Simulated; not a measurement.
# Ca2Tl4, PBE: a self-consistent calculation at fixed positions

Program: an electronic-structure code (development build), plane waves with its own PAW datasets. The cell is a known structure type with other elements put in, at an estimated volume. It was generated, and needn't be a real material.

## Input

Lengths are in Å, energies in eV and positions fractional. Keys for the starting density, mixing and convergence are left out.

```yaml
crystal:
  lattice:
    - [0.0, 0.0, 5.929648]
    - [3.634507, -3.634507, 2.964824]
    - [3.634507, 3.634507, -2.964824]
  atoms:
    - { symbol: Ca, position: [0.25, 0.0, 0.0] }
    - { symbol: Ca, position: [0.75, 0.0, 0.0] }
    - { symbol: Tl, position: [0.6608, 0.5, 0.8216] }
    - { symbol: Tl, position: [0.1608, 0.1784, 0.5] }
    - { symbol: Tl, position: [0.3392, 0.5, 0.1784] }
    - { symbol: Tl, position: [0.8392, 0.8216, 0.5] }
kpoints:
  mp_grid: { grid: [4, 4, 4], shift: [0.0, 0.5, 0.5] }
magnetization:
  spin_polarized: false
scf:
  occupations: { method: methfessel_paxton, width: 0.1583 }
  lower_state_search: "off"
hamiltonian:
  pseudopotentials: { kind: paw }
  xc: pbe
basis:
  ecutwfc: 420
```

## Result

- Free energy: -49409.6909 eV per cell, -8234.9485 eV per atom (its zero depends on the PAW datasets)
- Energy extrapolated to zero smearing: -49409.6897 eV per cell
- Valence electrons: 72
- k-points at the start of the run: 11
- Spin: not polarised

Electrons near each atom are the smooth valence density's integral over a sphere (radii in Å: Ca 1.40, Tl 1.40). The spheres may overlap, only waves up to 11 Å⁻¹ are summed, and the values aren't ionic charges.

| Atom | Electrons |
|---|---|
| Ca 1 | 8.68 |
| Ca 2 | 8.68 |
| Tl 3 | 11.34 |
| Tl 4 | 11.34 |
| Tl 5 | 11.34 |
| Tl 6 | 11.34 |

Long-wave Fourier components of the smooth valence density, as its integral over the cell times exp(-iG·r), in electrons:

| h k l | d, Å | Re | Im |
|---|---|---|---|
| 0 0 1 | 5.140 | 4.14 | 0.00 |
| 0 1 0 | 5.140 | 4.14 | 0.00 |
| 0 1 1 | 3.635 | -1.45 | 0.00 |
| 0 1 -1 | 3.635 | -1.45 | 0.00 |
| 2 1 -1 | 2.965 | 16.3 | 0.00 |
| 1 0 1 | 2.850 | -19.8 | 0.00 |
| 1 0 -2 | 2.850 | 19.8 | 0.00 |
| 1 1 1 | 2.850 | 19.8 | 0.00 |
| 1 1 -2 | 2.850 | -19.8 | 0.00 |
| 1 2 0 | 2.850 | -19.8 | 0.00 |
| 1 2 -1 | 2.850 | 19.8 | 0.00 |
| 1 -1 0 | 2.850 | 19.8 | 0.00 |
| 1 -1 -1 | 2.850 | -19.8 | 0.00 |
| 0 0 2 | 2.570 | 13.8 | 0.00 |

This state isn't known to be the ground state.
